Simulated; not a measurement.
# LiRhF6, revPBE with spin-orbit coupling: a self-consistent calculation at fixed positions

Program: an electronic-structure code (development build), plane waves with its own PAW datasets. The cell is strained, with displaced atoms. It was generated, and needn't be a real material.

## Input

Lengths are in Å, energies in eV and positions fractional. Keys for the starting density, mixing and convergence are left out.

```yaml
crystal:
  lattice:
    - [2.467472, 4.386363, 0.063994]
    - [-2.56923, 4.445113, 0.035703]
    - [0.059389, -2.892004, 4.602162]
  atoms:
    - { symbol: Li, position: [0.492076, 0.510004, 0.496495] }
    - { symbol: Rh, position: [0.013512, 0.97788, 0.982657], spin: 1, spin_axis: [0.01093, -0.53204, 0.84665] }
    - { symbol: F, position: [0.23025, 0.902254, 0.771467] }
    - { symbol: F, position: [0.644794, 0.228143, 0.751604] }
    - { symbol: F, position: [0.901085, 0.627827, 0.766266] }
    - { symbol: F, position: [0.786183, 0.084413, 0.211416] }
    - { symbol: F, position: [0.394209, 0.759238, 0.250875] }
    - { symbol: F, position: [0.133802, 0.341771, 0.229498] }
kpoints:
  mp_grid: { grid: [4, 4, 4], shift: [0.5, 0.5, 0.5] }
magnetization:
  noncollinear: true
  spin_orbit: true
scf:
  occupations: { method: fermi_dirac }
hamiltonian:
  pseudopotentials: { kind: paw_fr }
  xc: revpbe
basis:
  ecutwfc: 420
```

## Result

- Free energy: -11472.0522 eV per cell, -1434.0065 eV per atom (its zero depends on the PAW datasets)
- Energy extrapolated to zero smearing: -11471.9949 eV per cell
- Valence electrons: 62
- k-points at the start of the run: 64
- Spin: spinor wavefunctions
- Total spin moment of the cell: about (1.4, -0.1, 1.4) μB

Electrons near each atom are the smooth valence density's integral over a sphere (radii in Å: Li 1.40, Rh 1.40, F 0.96). The spheres may overlap, only waves up to 11 Å⁻¹ are summed, and the values aren't ionic charges. The spin moments are the program's own, under a smooth weight round each atom that overlaps its neighbours', so an atom can show some of a neighbour's spin and they needn't add up to the total.

| Atom | Electrons | Spin moment (x, y, z), μB |
|---|---|---|
| Li 1 | 3.00 | 0.01, 0.00, 0.01 |
| Rh 2 | 17.70 | 0.77, -0.03, 0.76 |
| F 3 | 6.81 | 0.24, -0.01, 0.24 |
| F 4 | 6.68 | 0.10, -0.01, 0.10 |
| F 5 | 6.70 | 0.13, -0.01, 0.13 |
| F 6 | 6.74 | 0.22, -0.01, 0.22 |
| F 7 | 6.66 | 0.09, 0.00, 0.09 |
| F 8 | 6.67 | 0.10, 0.00, 0.10 |

Long-wave Fourier components of the smooth valence density, as the integral over the cell of the density times exp(-iG·r), in electrons:

| h k l | d, Å | Re | Im |
|---|---|---|---|
| 0 0 1 | 4.634 | 14.9 | 1.46 |
| 0 1 0 | 4.213 | 14.3 | 1.61 |
| 1 1 -1 | 4.180 | 13.5 | -0.90 |
| 1 0 0 | 4.160 | 13.1 | -1.23 |
| 1 1 0 | 3.765 | 17.8 | 0.08 |
| 0 1 -1 | 3.727 | 18.5 | 0.20 |
| 1 0 -1 | 3.642 | 19.7 | -3.09 |
| 1 0 1 | 2.739 | 8.33 | 1.92 |
| 0 1 1 | 2.733 | 8.66 | 1.30 |
| 1 1 -2 | 2.701 | 5.64 | -0.55 |
| 1 2 -1 | 2.567 | -3.48 | 0.24 |
| 1 -1 0 | 2.518 | -0.35 | -0.30 |
| 2 1 -1 | 2.515 | -5.17 | 0.81 |
| 1 1 1 | 2.377 | 4.68 | 2.36 |

This state isn't known to be the ground state.
